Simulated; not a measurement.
# Mn2Ba2Ge2, PBE0: a self-consistent calculation at fixed positions

Program: an electronic-structure code (development build), plane waves with its own PAW datasets. The cell matches entry 9008362 of the Crystallography Open Database, at 1.013 times its volume per atom.

## Input

Lengths are in Å, energies in eV and positions fractional. Keys for the starting density, mixing and convergence are left out.

```yaml
crystal:
  lattice:
    - [4.519926, 0.0, 0.0]
    - [0.0, 4.519926, 0.0]
    - [0.0, 0.0, 7.95507]
  atoms:
    - { symbol: Mn, position: [0.0, 0.0, 0.0] }
    - { symbol: Mn, position: [0.5, 0.5, 0.0] }
    - { symbol: Ba, position: [0.5, 0.0, 0.668] }
    - { symbol: Ba, position: [0.0, 0.5, 0.332] }
    - { symbol: Ge, position: [0.5, 0.0, 0.1905] }
    - { symbol: Ge, position: [0.0, 0.5, 0.8095] }
kpoints:
  mp_grid: { grid: [3, 3, 1], shift: [0, 0, 0] }
magnetization:
  spin_polarized: false
scf:
  occupations: { method: fermi_dirac, width: 0.0332 }
hamiltonian:
  pseudopotentials: { kind: paw }
  xc: pbe0
basis:
  ecutwfc: 420
```

## Result

The hybrid ran on the mesh above. Its free energy and density were then corrected to a 4×4×3 mesh, by adding the change that a PBE run showed between the two meshes.

- Free energy: -28289.7912 eV per cell, -4714.9652 eV per atom (its zero depends on the PAW datasets)
- Valence electrons: 78
- k-points at the start of the run: 3
- Spin: not polarised

Electrons near each atom are the smooth valence density's integral over a sphere (radii in Å: Mn 1.40, Ba 1.40, Ge 1.40). The spheres may overlap, only waves up to 11 Å⁻¹ are summed, and the values aren't ionic charges.

| Atom | Electrons |
|---|---|
| Mn 1 | 14.08 |
| Mn 2 | 14.08 |
| Ba 3 | 7.36 |
| Ba 4 | 7.36 |
| Ge 5 | 12.90 |
| Ge 6 | 12.90 |

Long-wave Fourier components of the smooth valence density, as its integral over the cell times exp(-iG·r), in electrons:

| h k l | d, Å | Re | Im |
|---|---|---|---|
| 0 0 1 | 7.955 | 29.8 | 0.00 |
| 0 0 2 | 3.978 | 2.08 | 0.00 |
| 0 1 1 | 3.930 | 0.00 | -11.9 |
| 0 1 -1 | 3.930 | 0.00 | 11.9 |
| 1 0 1 | 3.930 | 0.00 | 11.9 |
| 1 0 -1 | 3.930 | 0.00 | -11.9 |
| 1 1 0 | 3.196 | -6.41 | 0.00 |
| 1 -1 0 | 3.196 | -6.41 | 0.00 |
| 0 1 2 | 2.986 | 0.00 | -18.8 |
| 0 1 -2 | 2.986 | 0.00 | 18.8 |
| 1 0 2 | 2.986 | 0.00 | 18.8 |
| 1 0 -2 | 2.986 | 0.00 | -18.8 |
| 1 1 1 | 2.966 | 17.0 | 0.00 |
| 1 1 -1 | 2.966 | 17.0 | 0.00 |

This state isn't known to be the ground state.
